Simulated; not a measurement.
# Cl2Ag5S4P, a composed functional: a self-consistent calculation at fixed positions

Program: an electronic-structure code (development build), plane waves with its own PAW datasets. The cell is a slab in vacuum. It was generated, and needn't be a real material.

## Input

Lengths are in Å, energies in eV and positions fractional. Keys for the starting density, mixing and convergence are left out.

```yaml
crystal:
  lattice:
    - [7.320755, 0.0, 0.0]
    - [-0.467058, -6.227131, 0.0]
    - [0.0, 0.0, 14.480656]
  atoms:
    - { symbol: Cl, position: [0.525706, 0.965749, 0.269677] }
    - { symbol: Cl, position: [0.521696, 0.511576, 0.149305] }
    - { symbol: Ag, position: [0.796493, 0.427327, 0.044718] }
    - { symbol: Ag, position: [0.239455, 0.843434, 0.194897] }
    - { symbol: Ag, position: [0.221796, 0.449993, 0.042396] }
    - { symbol: Ag, position: [0.7742, 0.835164, 0.189236] }
    - { symbol: S, position: [0.997919, 0.53855, 0.203879] }
    - { symbol: S, position: [0.014871, 0.06219, 0.318766] }
    - { symbol: Ag, position: [0.517169, 0.377109, 0.320599] }
    - { symbol: S, position: [0.776005, 0.04693, 0.041247] }
    - { symbol: S, position: [0.243269, 0.049642, 0.041098] }
    - { symbol: P, position: [0.020608, 0.370843, 0.339361] }
kpoints:
  mp_grid: { grid: [3, 3, 1], shift: [0.5, 0.5, 0.0] }
magnetization:
  spin_polarized: false
scf:
  occupations: { method: fermi_dirac }
  lower_state_search: "off"
hamiltonian:
  pseudopotentials: { kind: paw }
  xc: { exchange: r2scan, correlation: pbe }
basis:
  ecutwfc: 500
```

## Result

- Free energy: -44564.3256 eV per cell, -3713.6938 eV per atom (its zero depends on the PAW datasets)
- Energy extrapolated to zero smearing: -44564.2273 eV per cell
- Valence electrons: 138
- k-points at the start of the run: 5
- Spin: not polarised

Electrons near each atom are the smooth valence density's integral over a sphere (radii in Å: Cl 1.28, Ag 1.40, S 1.32, P 1.39). The spheres may overlap, only waves up to 11 Å⁻¹ are summed, and the values aren't ionic charges.

| Atom | Electrons |
|---|---|
| Cl 1 | 6.33 |
| Cl 2 | 6.26 |
| Ag 3 | 17.94 |
| Ag 4 | 18.00 |
| Ag 5 | 17.84 |
| Ag 6 | 18.05 |
| S 7 | 5.36 |
| S 8 | 5.44 |
| Ag 9 | 17.75 |
| S 10 | 5.10 |
| S 11 | 5.04 |
| P 12 | 4.64 |

Long-wave Fourier components of the smooth valence density, as its integral over the cell times exp(-iG·r), in electrons:

| h k l | d, Å | Re | Im |
|---|---|---|---|
| 0 0 1 | 14.481 | 52.3 | -91.6 |
| 1 0 0 | 7.300 | -2.11 | 2.06 |
| 0 0 2 | 7.240 | -15.7 | -32.9 |
| 1 0 1 | 6.519 | 13.9 | 7.57 |
| 1 0 -1 | 6.519 | 9.46 | -7.56 |
| 0 1 0 | 6.227 | -18.5 | -0.61 |
| 0 1 1 | 5.721 | -4.68 | 4.40 |
| 0 1 -1 | 5.721 | -25.7 | 0.91 |
| 1 0 2 | 5.141 | 14.5 | -13.0 |
| 1 0 -2 | 5.141 | 12.9 | 9.75 |
| 1 -1 0 | 4.923 | 2.88 | -7.14 |
| 0 0 3 | 4.827 | 15.9 | -4.09 |
| 0 1 2 | 4.721 | -1.86 | -24.3 |
| 0 1 -2 | 4.721 | -47.4 | -26.5 |

This state isn't known to be the ground state.
